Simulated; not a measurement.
# Rh12Y5, r2SCAN: a self-consistent calculation at fixed positions

Program: an electronic-structure code (development build), plane waves with its own PAW datasets. The system is an isolated atom, molecule or cluster in a periodic box.

## Input

Lengths are in Å, energies in eV and positions fractional. Keys for the starting density, mixing and convergence are left out.

```yaml
crystal:
  lattice:
    - [13.080813, 0.0, 0.0]
    - [0.0, 13.056459, 0.0]
    - [0.0, 0.0, 12.96555]
  atoms:
    - { symbol: Rh, position: [0.661438843, 0.455315711, 0.335366642] }
    - { symbol: Rh, position: [0.713723613, 0.438760404, 0.526929348] }
    - { symbol: Rh, position: [0.60173866, 0.305318683, 0.444927492] }
    - { symbol: Rh, position: [0.286276387, 0.424085321, 0.444222287] }
    - { symbol: Rh, position: [0.420577736, 0.286810374, 0.495540116] }
    - { symbol: Rh, position: [0.343101223, 0.409908244, 0.624910358] }
    - { symbol: Rh, position: [0.510960713, 0.69785514, 0.605105054] }
    - { symbol: Rh, position: [0.640772531, 0.561948367, 0.657614851] }
    - { symbol: Rh, position: [0.454290252, 0.547243363, 0.711178626] }
    - { symbol: "Y", position: [0.558489752, 0.348186819, 0.662859742] }
    - { symbol: "Y", position: [0.499090583, 0.500784687, 0.492260175] }
    - { symbol: Rh, position: [0.534327293, 0.592063376, 0.288821374] }
    - { symbol: Rh, position: [0.461088787, 0.713189626, 0.420057795] }
    - { symbol: Rh, position: [0.348763538, 0.573885278, 0.342289492] }
    - { symbol: "Y", position: [0.454099708, 0.38021671, 0.293453099] }
    - { symbol: "Y", position: [0.674496868, 0.653080042, 0.45033882] }
    - { symbol: "Y", position: [0.304756493, 0.620511658, 0.560630045] }
kpoints:
  mp_grid: { grid: [1, 1, 1], shift: [0.0, 0.0, 0.0] }
magnetization:
  spin_polarized: false
scf:
  occupations: { method: cold, width: 0.0501 }
  lower_state_search: "off"
hamiltonian:
  pseudopotentials: { kind: paw }
  xc: r2scan
basis:
  ecutwfc: 500
```

## Result

- Free energy: -96262.7395 eV per cell, -5662.5141 eV per atom (its zero depends on the PAW datasets)
- Energy extrapolated to zero smearing: -96262.7448 eV per cell
- Valence electrons: 259
- k-points at the start of the run: 1
- Spin: not polarised

Electrons near each atom are the smooth valence density's integral over a sphere (radii in Å: Rh 1.40, Y 1.40). The spheres may overlap, only waves up to 11 Å⁻¹ are summed, and the values aren't ionic charges.

| Atom | Electrons |
|---|---|
| Rh 1 | 16.26 |
| Rh 2 | 16.27 |
| Rh 3 | 16.31 |
| Rh 4 | 16.28 |
| Rh 5 | 16.29 |
| Rh 6 | 16.31 |
| Rh 7 | 16.29 |
| Rh 8 | 16.26 |
| Rh 9 | 16.27 |
| Y 10 | 8.85 |
| Y 11 | 9.13 |
| Rh 12 | 16.31 |
| Rh 13 | 16.29 |
| Rh 14 | 16.30 |
| Y 15 | 8.86 |
| Y 16 | 8.84 |
| Y 17 | 8.85 |

Long-wave Fourier components of the smooth valence density, as its integral over the cell times exp(-iG·r), in electrons:

| h k l | d, Å | Re | Im |
|---|---|---|---|
| 1 0 0 | 13.081 | -177 | -2.32 |
| 0 1 0 | 13.056 | -176 | 0.56 |
| 0 0 1 | 12.966 | -176 | -10.4 |
| 1 1 0 | 9.241 | 112 | -8.25 |
| 1 -1 0 | 9.241 | 112 | 8.15 |
| 1 0 1 | 9.209 | 115 | 8.50 |
| 1 0 -1 | 9.209 | 113 | -2.63 |
| 0 1 1 | 9.200 | 111 | 13.4 |
| 0 1 -1 | 9.200 | 113 | 1.49 |
| 1 1 1 | 7.525 | -63.9 | -10.2 |
| 1 1 -1 | 7.525 | -64.9 | 9.40 |
| 1 -1 1 | 7.525 | -65.7 | 4.40 |
| 1 -1 -1 | 7.525 | -63.2 | -6.23 |
| 2 0 0 | 6.540 | 31.5 | 2.51 |

This state isn't known to be the ground state.
